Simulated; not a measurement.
# La2Cu8P6, PBE: a self-consistent calculation at fixed positions

Program: an electronic-structure code (development build), plane waves with its own PAW datasets. The cell is strained, with displaced atoms. It was generated, and needn't be a real material.

## Input

Lengths are in Å, energies in eV and positions fractional. Keys for the starting density, mixing and convergence are left out.

```yaml
crystal:
  lattice:
    - [5.98092, 0.00051, -0.000209]
    - [0.00051, 5.977534, -0.001686]
    - [-0.000265, -0.002141, 7.590563]
  atoms:
    - { symbol: La, position: [0.26702, 0.251256, 0.025386] }
    - { symbol: La, position: [0.747072, 0.74802, 0.004889] }
    - { symbol: Cu, position: [0.474945, 0.009351, 0.672044] }
    - { symbol: Cu, position: [0.469338, 0.483827, 0.668468] }
    - { symbol: Cu, position: [0.022773, 0.491992, 0.65811] }
    - { symbol: Cu, position: [0.019392, 0.023254, 0.672535] }
    - { symbol: Cu, position: [0.98292, 0.996581, 0.337235] }
    - { symbol: Cu, position: [0.991553, 0.519334, 0.323702] }
    - { symbol: Cu, position: [0.513575, 0.518137, 0.341436] }
    - { symbol: Cu, position: [0.523863, 0.985928, 0.326093] }
    - { symbol: P, position: [0.76178, 0.252053, 0.855925] }
    - { symbol: P, position: [0.205249, 0.763242, 0.857319] }
    - { symbol: P, position: [0.262988, 0.729989, 0.158833] }
    - { symbol: P, position: [0.745693, 0.25661, 0.157422] }
    - { symbol: P, position: [0.258633, 0.241328, 0.471744] }
    - { symbol: P, position: [0.760283, 0.760573, 0.519424] }
kpoints:
  mp_grid: { grid: [3, 3, 3], shift: [0.0, 0.0, 0.5] }
magnetization:
  spin_polarized: false
scf:
  occupations: { method: fermi_dirac }
  lower_state_search: "off"
hamiltonian:
  pseudopotentials: { kind: paw }
  xc: pbe
basis:
  ecutwfc: 420
```

## Result

- Free energy: -70042.5653 eV per cell, -4377.6603 eV per atom (its zero depends on the PAW datasets)
- Energy extrapolated to zero smearing: -70042.4920 eV per cell
- Valence electrons: 204
- k-points at the start of the run: 14
- Spin: not polarised

Electrons near each atom are the smooth valence density's integral over a sphere (radii in Å: La 1.40, Cu 1.40, P 1.39). The spheres may overlap, only waves up to 11 Å⁻¹ are summed, and the values aren't ionic charges.

| Atom | Electrons |
|---|---|
| La 1 | 8.20 |
| La 2 | 8.21 |
| Cu 3 | 18.49 |
| Cu 4 | 18.45 |
| Cu 5 | 18.57 |
| Cu 6 | 18.64 |
| Cu 7 | 18.63 |
| Cu 8 | 18.61 |
| Cu 9 | 18.67 |
| Cu 10 | 18.63 |
| P 11 | 4.63 |
| P 12 | 4.66 |
| P 13 | 4.69 |
| P 14 | 4.72 |
| P 15 | 4.74 |
| P 16 | 4.69 |

Long-wave Fourier components of the smooth valence density, as its integral over the cell times exp(-iG·r), in electrons:

| h k l | d, Å | Re | Im |
|---|---|---|---|
| 0 0 1 | 7.591 | -51.8 | -2.42 |
| 1 0 0 | 5.981 | 0.32 | -3.64 |
| 0 1 0 | 5.978 | -0.01 | -0.24 |
| 1 0 -1 | 4.698 | -13.6 | 1.42 |
| 1 0 1 | 4.698 | 11.9 | 2.59 |
| 0 1 -1 | 4.697 | -7.39 | -1.13 |
| 0 1 1 | 4.695 | 9.50 | 1.38 |
| 1 1 0 | 4.228 | -8.17 | 2.70 |
| 1 -1 0 | 4.228 | 8.11 | 3.02 |
| 0 0 2 | 3.795 | -52.5 | -1.67 |
| 1 1 -1 | 3.695 | -1.28 | -2.48 |
| 1 -1 1 | 3.694 | -0.26 | -1.82 |
| 1 1 1 | 3.693 | 0.08 | 1.89 |
| 1 -1 -1 | 3.693 | -4.30 | -4.02 |

This state isn't known to be the ground state.
